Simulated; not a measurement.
# NbCrF6, r2SCAN: a self-consistent calculation at fixed positions

Program: an electronic-structure code (development build), plane waves with its own PAW datasets. The cell is strained, with displaced atoms. It was generated, and needn't be a real material.

## Input

Lengths are in Å, energies in eV and positions fractional. Keys for the starting density, mixing and convergence are left out.

```yaml
crystal:
  lattice:
    - [0.017347, 5.581418, -0.010023]
    - [5.573843, 0.017347, 0.022704]
    - [2.778275, 2.807028, -4.274015]
  atoms:
    - { symbol: Nb, position: [0.012254, 0.001748, 0.998524], spin: 1.0 }
    - { symbol: Cr, position: [0.490507, 0.48594, 0.012568], spin: -3.0 }
    - { symbol: F, position: [0.249974, 0.233267, 0.003063], spin: 0.0 }
    - { symbol: F, position: [0.251799, 0.76227, 0.989881], spin: 0.0 }
    - { symbol: F, position: [0.762028, 0.756672, 0.999516], spin: 0.0 }
    - { symbol: F, position: [0.752589, 0.243228, 0.99942], spin: 0.0 }
    - { symbol: F, position: [0.206418, 0.198617, 0.575401], spin: 0.0 }
    - { symbol: F, position: [0.787803, 0.787393, 0.431753], spin: 0.0 }
kpoints:
  mp_grid: { grid: [4, 4, 4], shift: [0.0, 0.5, 0.0] }
magnetization:
  spin_polarized: true
scf:
  occupations: { method: fermi_dirac }
hamiltonian:
  pseudopotentials: { kind: paw }
  xc: r2scan
basis:
  ecutwfc: 500
```

## Result

- Free energy: -12810.9729 eV per cell, -1601.3716 eV per atom (its zero depends on the PAW datasets)
- Energy extrapolated to zero smearing: -12810.9463 eV per cell
- Valence electrons: 69
- k-points at the start of the run: 32
- Spin: collinear
- Total spin moment of the cell: about -3.2 μB

Electrons near each atom are the smooth valence density's integral over a sphere (radii in Å: Nb 1.40, Cr 1.40, F 0.96). The spheres may overlap, only waves up to 11 Å⁻¹ are summed, and the values aren't ionic charges. The spin moments are the program's own, from other spheres that don't overlap.

| Atom | Electrons | Spin moment, μB |
|---|---|---|
| Nb 1 | 12.67 | 0.35 |
| Cr 2 | 13.17 | -3.16 |
| F 3 | 6.85 | 0.02 |
| F 4 | 6.84 | 0.02 |
| F 5 | 6.80 | 0.02 |
| F 6 | 6.81 | 0.01 |
| F 7 | 6.83 | -0.03 |
| F 8 | 6.80 | -0.03 |

Long-wave Fourier components of the smooth valence density, as its integral over the cell times exp(-iG·r), in electrons:

| h k l | d, Å | Re | Im |
|---|---|---|---|
| 0 1 0 | 4.688 | 3.17 | -0.90 |
| 1 0 1 | 4.683 | 1.12 | -0.38 |
| 1 0 0 | 4.668 | 1.63 | -1.26 |
| 0 1 1 | 4.654 | 1.25 | -0.05 |
| 0 0 1 | 4.280 | 33.7 | -0.21 |
| 1 1 1 | 3.956 | 31.3 | 0.79 |
| 1 -1 0 | 3.932 | 31.2 | -2.07 |
| 1 1 0 | 2.910 | 6.22 | -0.06 |
| 1 -1 1 | 2.908 | 5.94 | -2.14 |
| 1 1 2 | 2.901 | 5.54 | -0.08 |
| 1 -1 -1 | 2.884 | 5.67 | -0.32 |
| 2 0 1 | 2.791 | 4.50 | 0.43 |
| 0 2 1 | 2.787 | 4.54 | 0.93 |
| 0 1 -1 | 2.548 | -7.57 | -1.98 |

This state isn't known to be the ground state.
